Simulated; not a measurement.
# Ba2Ti2O6, r2SCAN +U: a self-consistent calculation at fixed positions

Program: an electronic-structure code (development build), plane waves with its own PAW datasets. The cell matches entry 5910149 of the Crystallography Open Database, at 1.012 times its volume per atom.

## Input

Lengths are in Å, energies in eV and positions fractional. Keys for the starting density, mixing and convergence are left out.

```yaml
crystal:
  lattice:
    - [3.98524907, 0.0, 0.0]
    - [0.0, 3.98524907, 0.0]
    - [0.0, 0.0, 7.97049815]
  atoms:
    - { symbol: Ba, position: [0.0, 0.0, 0.0] }
    - { symbol: Ba, position: [0.0, 0.0, 0.5] }
    - { symbol: Ti, position: [0.5, 0.5, 0.25] }
    - { symbol: Ti, position: [0.5, 0.5, 0.75] }
    - { symbol: O, position: [0.5, 0.5, 0.0] }
    - { symbol: O, position: [0.5, 0.5, 0.5] }
    - { symbol: O, position: [0.0, 0.5, 0.25] }
    - { symbol: O, position: [0.0, 0.5, 0.75] }
    - { symbol: O, position: [0.5, 0.0, 0.25] }
    - { symbol: O, position: [0.5, 0.0, 0.75] }
kpoints:
  mp_grid: { grid: [5, 5, 3], shift: [0.0, 0.0, 0.0] }
magnetization:
  spin_polarized: true
scf:
  occupations: { method: tetrahedron }
hamiltonian:
  pseudopotentials: { kind: paw }
  xc: r2scan
  hubbard:
    projectors: all-electron-ortho-atomic
    sites: [{ species: Ti, l: d, u_eff: 2.49 }]
basis:
  ecutwfc: 500
```

## Result

- Free energy: -20363.3269 eV per cell, -2036.3327 eV per atom (its zero depends on the PAW datasets)
- Valence electrons: 80
- k-points at the start of the run: 12
- Spin: collinear, with every site's spin moment under 0.01 μB

Electrons near each atom are the smooth valence density's integral over a sphere (radii in Å: Ba 1.40, Ti 1.40, O 0.95). The spheres may overlap, only waves up to 11 Å⁻¹ are summed, and the values aren't ionic charges.

| Atom | Electrons |
|---|---|
| Ba 1 | 7.45 |
| Ba 2 | 7.45 |
| Ti 3 | 11.63 |
| Ti 4 | 11.63 |
| O 5 | 5.77 |
| O 6 | 5.77 |
| O 7 | 5.77 |
| O 8 | 5.77 |
| O 9 | 5.77 |
| O 10 | 5.77 |

Long-wave Fourier components of the smooth valence density, as its integral over the cell times exp(-iG·r), in electrons:

| h k l | d, Å | Re | Im |
|---|---|---|---|
| 0 0 2 | 3.985 | -17.0 | 0.00 |
| 0 1 0 | 3.985 | -17.0 | 0.00 |
| 1 0 0 | 3.985 | -17.0 | 0.00 |
| 0 1 2 | 2.818 | 10.8 | 0.00 |
| 0 1 -2 | 2.818 | 10.8 | 0.00 |
| 1 0 2 | 2.818 | 10.8 | 0.00 |
| 1 0 -2 | 2.818 | 10.8 | 0.00 |
| 1 1 0 | 2.818 | 10.8 | 0.00 |
| 1 -1 0 | 2.818 | 10.8 | 0.00 |
| 1 1 2 | 2.301 | 14.3 | 0.00 |
| 1 1 -2 | 2.301 | 14.3 | 0.00 |
| 1 -1 2 | 2.301 | 14.3 | 0.00 |
| 1 -1 -2 | 2.301 | 14.3 | 0.00 |
| 0 0 4 | 1.993 | 29.5 | 0.00 |

This state isn't known to be the ground state.
